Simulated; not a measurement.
# AgLaMn2AlH2, r2SCAN: a self-consistent calculation at fixed positions

Program: an electronic-structure code (development build), plane waves with its own PAW datasets. The cell is a stack of two films. It was generated, and needn't be a real material.

## Input

Lengths are in Å, energies in eV and positions fractional. Keys for the starting density, mixing and convergence are left out.

```yaml
crystal:
  lattice:
    - [3.406945, 0.100786, -0.030349]
    - [0.101161, 3.243074, -0.033002]
    - [-0.088205, -0.09556, 9.505936]
  atoms:
    - { symbol: Ag, position: [0.370969, 0.154372, 0.374469] }
    - { symbol: La, position: [0.897498, 0.671975, 0.11815] }
    - { symbol: Mn, position: [0.498255, 0.84443, 0.672178] }
    - { symbol: Mn, position: [0.496759, 0.902742, 0.928712] }
    - { symbol: Al, position: [0.993422, 0.367671, 0.792792] }
    - { symbol: H, position: [0.976982, 0.868725, 0.548405] }
    - { symbol: H, position: [0.988674, 0.39611, 0.613214] }
kpoints:
  mp_grid: { grid: [5, 6, 2], shift: [0.5, 0.5, 0.0] }
magnetization:
  spin_polarized: false
scf:
  occupations: { method: fermi_dirac }
  lower_state_search: "off"
hamiltonian:
  pseudopotentials: { kind: paw }
  xc: r2scan
basis:
  ecutwfc: 500
```

## Result

- Free energy: -22244.2797 eV per cell, -3177.7542 eV per atom (its zero depends on the PAW datasets)
- Energy extrapolated to zero smearing: -22244.1757 eV per cell
- Valence electrons: 65
- k-points at the start of the run: 30
- Spin: not polarised

Electrons near each atom are the smooth valence density's integral over a sphere (radii in Å: Ag 1.40, La 1.40, Mn 1.40, Al 1.40, H 0.66). The spheres may overlap, only waves up to 11 Å⁻¹ are summed, and the values aren't ionic charges.

| Atom | Electrons |
|---|---|
| Ag 1 | 17.95 |
| La 2 | 8.56 |
| Mn 3 | 14.42 |
| Mn 4 | 14.84 |
| Al 5 | 2.41 |
| H 6 | 0.56 |
| H 7 | 0.57 |

Long-wave Fourier components of the smooth valence density, as its integral over the cell times exp(-iG·r), in electrons:

| h k l | d, Å | Re | Im |
|---|---|---|---|
| 0 0 1 | 9.503 | -0.29 | 2.83 |
| 0 0 2 | 4.752 | 0.85 | 7.93 |
| 1 0 0 | 3.402 | -25.8 | -7.15 |
| 0 1 0 | 3.238 | 19.9 | 7.93 |
| 1 0 -1 | 3.220 | 8.30 | 17.4 |
| 1 0 1 | 3.185 | -1.66 | -0.42 |
| 0 0 3 | 3.168 | 19.5 | -2.72 |
| 0 1 -1 | 3.083 | 13.3 | 6.80 |
| 0 1 1 | 3.047 | -16.5 | 15.8 |
| 1 0 -2 | 2.789 | -10.9 | 11.7 |
| 1 0 2 | 2.744 | 10.8 | -10.8 |
| 0 1 -2 | 2.700 | -12.5 | -10.1 |
| 0 1 2 | 2.652 | 16.5 | 9.64 |
| 1 1 0 | 2.420 | -25.0 | -9.95 |

This state isn't known to be the ground state.
